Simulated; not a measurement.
# YbAl2In2, a composed functional: a self-consistent calculation at fixed positions

Program: an electronic-structure code (development build), plane waves with its own PAW datasets. The cell is a known structure type with other elements put in, then strained and with its atoms displaced. It was generated, and needn't be a real material.

## Input

Lengths are in Å, energies in eV and positions fractional. Keys for the starting density, mixing and convergence are left out.

```yaml
crystal:
  lattice:
    - [4.191599, 0.029846, -0.046075]
    - [-2.069952, 3.801819, -0.021418]
    - [-0.073718, -0.08213, 7.040458]
  atoms:
    - { symbol: Yb, position: [0.005364, 0.001846, 0.993506], spin: 1.0 }
    - { symbol: Al, position: [0.327478, 0.658876, 0.645676] }
    - { symbol: Al, position: [0.664215, 0.332727, 0.352664] }
    - { symbol: In, position: [0.303794, 0.655186, 0.278872] }
    - { symbol: In, position: [0.67071, 0.348746, 0.737522] }
kpoints:
  mp_grid: { grid: [5, 5, 3], shift: [0, 0, 0] }
magnetization:
  spin_polarized: true
scf:
  occupations: { method: fermi_dirac }
hamiltonian:
  pseudopotentials: { kind: paw }
  xc:
    exchange: pbe
    correlation: pbe
    exx: [{ coeff: 0.336, omega: 0.453 }, { coeff: 0.06 }]
basis:
  ecutwfc: 420
```

## Result

- Free energy: -26073.7557 eV per cell, -5214.7511 eV per atom (its zero depends on the PAW datasets)
- Energy extrapolated to zero smearing: -26073.7246 eV per cell
- Valence electrons: 56
- k-points at the start of the run: 38
- Spin: collinear, with every site's spin moment under 0.01 μB

Electrons near each atom are the smooth valence density's integral over a sphere (radii in Å: Yb 1.40, Al 1.40, In 1.40). The spheres may overlap, only waves up to 11 Å⁻¹ are summed, and the values aren't ionic charges.

| Atom | Electrons |
|---|---|
| Yb 1 | 22.14 |
| Al 2 | 2.24 |
| Al 3 | 2.22 |
| In 4 | 11.87 |
| In 5 | 11.86 |

Long-wave Fourier components of the smooth valence density, as its integral over the cell times exp(-iG·r), in electrons:

| h k l | d, Å | Re | Im |
|---|---|---|---|
| 0 0 1 | 7.038 | 16.3 | 1.04 |
| 0 1 0 | 3.816 | 7.09 | -0.11 |
| 1 0 0 | 3.694 | 10.2 | -1.24 |
| 1 -1 0 | 3.652 | 8.22 | -1.25 |
| 0 0 2 | 3.519 | 0.81 | 3.19 |
| 0 1 -1 | 3.387 | 6.76 | -1.39 |
| 0 1 1 | 3.322 | 31.5 | -0.45 |
| 1 0 -1 | 3.312 | 32.4 | 0.77 |
| 1 -1 -1 | 3.252 | 6.03 | -2.93 |
| 1 -1 1 | 3.232 | 31.4 | 0.92 |
| 1 0 1 | 3.232 | 4.73 | -0.23 |
| 0 1 -2 | 2.617 | 24.9 | -0.49 |
| 1 0 -2 | 2.587 | 17.3 | -1.36 |
| 0 1 2 | 2.558 | 19.6 | 0.56 |

This state isn't known to be the ground state.
